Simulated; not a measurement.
# Cs2Au2O4, HSE06: a self-consistent calculation at fixed positions

Program: an electronic-structure code (development build), plane waves with its own PAW datasets. The cell is a known structure type with other elements put in, then strained and with its atoms displaced. It was generated, and needn't be a real material.

## Input

Lengths are in Å, energies in eV and positions fractional. Keys for the starting density, mixing and convergence are left out.

```yaml
crystal:
  lattice:
    - [4.48474, -6.0e-06, -0.004946]
    - [2.242378, -6.533361, -0.010017]
    - [0.007218, -0.007542, -6.533927]
  atoms:
    - { symbol: Cs, position: [0.328974, 0.36073, 0.72511] }
    - { symbol: Cs, position: [0.708956, 0.63719, 0.253792] }
    - { symbol: Au, position: [0.971637, 0.026185, 0.755198] }
    - { symbol: Au, position: [0.007946, 0.961528, 0.243322] }
    - { symbol: O, position: [0.092869, 0.783663, 0.020054] }
    - { symbol: O, position: [0.859715, 0.23329, 0.502739] }
    - { symbol: O, position: [0.872178, 0.246185, 0.022323] }
    - { symbol: O, position: [0.134267, 0.756716, 0.508998] }
kpoints:
  mp_grid: { grid: [3, 2, 2], shift: [0, 0, 0] }
magnetization:
  spin_polarized: false
scf:
  occupations: { method: gaussian, width: 0.1641 }
hamiltonian:
  pseudopotentials: { kind: paw }
  xc: hse06
basis:
  ecutwfc: 420
```

## Result

The hybrid ran on the mesh above. Its free energy and density were then corrected to a 4×3×3 mesh, by adding the change that a PBE run showed between the two meshes.

- Free energy: -39915.3085 eV per cell, -4989.4136 eV per atom (its zero depends on the PAW datasets)
- Valence electrons: 80
- k-points at the start of the run: 8
- Spin: not polarised

Electrons near each atom are the smooth valence density's integral over a sphere (radii in Å: Cs 1.40, Au 1.40, O 0.95). The spheres may overlap, only waves up to 11 Å⁻¹ are summed, and the values aren't ionic charges.

| Atom | Electrons |
|---|---|
| Cs 1 | 6.75 |
| Cs 2 | 6.76 |
| Au 3 | 17.60 |
| Au 4 | 17.90 |
| O 5 | 5.62 |
| O 6 | 5.48 |
| O 7 | 5.41 |
| O 8 | 5.45 |

Long-wave Fourier components of the smooth valence density, as the integral over the cell of the density times exp(-iG·r), in electrons:

| h k l | d, Å | Re | Im |
|---|---|---|---|
| 0 0 1 | 6.534 | -0.10 | -1.17 |
| 0 1 0 | 6.533 | 26.2 | 1.06 |
| 0 1 1 | 4.625 | 16.3 | 0.69 |
| 0 1 -1 | 4.615 | -11.9 | 0.27 |
| 1 0 0 | 4.242 | 40.0 | 3.31 |
| 1 1 0 | 4.242 | 40.1 | 4.04 |
| 1 1 1 | 3.562 | -4.48 | -0.20 |
| 1 0 1 | 3.560 | 7.07 | -0.60 |
| 1 0 -1 | 3.556 | -2.40 | 2.92 |
| 1 1 -1 | 3.553 | 5.26 | -1.07 |
| 0 0 2 | 3.267 | -13.1 | -4.33 |
| 0 2 0 | 3.267 | 3.06 | 2.85 |
| 1 -1 0 | 3.124 | 17.5 | -1.09 |
| 1 2 0 | 3.124 | 18.7 | 2.59 |

This state isn't known to be the ground state.
